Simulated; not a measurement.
# TmCu, r2SCAN0: a self-consistent calculation at fixed positions

Program: an electronic-structure code (development build), plane waves with its own PAW datasets. The cell is a known structure type with other elements put in, at an estimated volume. It was generated, and needn't be a real material.

## Input

Lengths are in Å, energies in eV and positions fractional. Keys for the starting density, mixing and convergence are left out.

```yaml
crystal:
  lattice:
    - [3.266366, 0.0, 0.0]
    - [0.0, 3.266366, 0.0]
    - [0.0, 0.0, 3.266366]
  atoms:
    - { symbol: Tm, position: [0.5, 0.5, 0.5] }
    - { symbol: Cu, position: [0.0, 0.0, 0.0] }
kpoints:
  mp_grid: { grid: [3, 3, 3], shift: [0, 0, 0] }
magnetization:
  spin_polarized: false
scf:
  occupations: { method: fermi_dirac }
hamiltonian:
  pseudopotentials: { kind: paw }
  xc: r2scan0
basis:
  ecutwfc: 500
```

## Result

The hybrid ran on the mesh above. Its free energy and density were then corrected to a 6×6×6 mesh, by adding the change that an r2SCAN run showed between the two meshes.

- Free energy: -19544.6416 eV per cell, -9772.3208 eV per atom (its zero depends on the PAW datasets)
- Valence electrons: 42
- Spin: not polarised

Electrons near each atom are the smooth valence density's integral over a sphere (radii in Å: Tm 1.40, Cu 1.40). The spheres may overlap, only waves up to 11 Å⁻¹ are summed, and the values aren't ionic charges.

| Atom | Electrons |
|---|---|
| Tm 1 | 20.87 |
| Cu 2 | 18.74 |

Long-wave Fourier components of the smooth valence density, as its integral over the cell times exp(-iG·r), in electrons:

| h k l | d, Å | Re | Im |
|---|---|---|---|
| 0 0 1 | 3.266 | -1.16 | 0.00 |
| 0 1 0 | 3.266 | -1.16 | 0.00 |
| 1 0 0 | 3.266 | -1.13 | 0.00 |
| 0 1 1 | 2.310 | 25.7 | 0.00 |
| 0 1 -1 | 2.310 | 25.7 | 0.00 |
| 1 0 1 | 2.310 | 25.7 | 0.00 |
| 1 0 -1 | 2.310 | 25.7 | 0.00 |
| 1 1 0 | 2.310 | 25.7 | 0.00 |
| 1 -1 0 | 2.310 | 25.7 | 0.00 |
| 1 1 1 | 1.886 | -0.10 | 0.00 |
| 1 1 -1 | 1.886 | -0.10 | 0.00 |
| 1 -1 1 | 1.886 | -0.10 | 0.00 |
| 1 -1 -1 | 1.886 | -0.10 | 0.00 |
| 0 0 2 | 1.633 | 18.6 | 0.00 |

A later search on this cell and these settings reached a state 121 meV per atom lower, so the state above isn't the ground state.
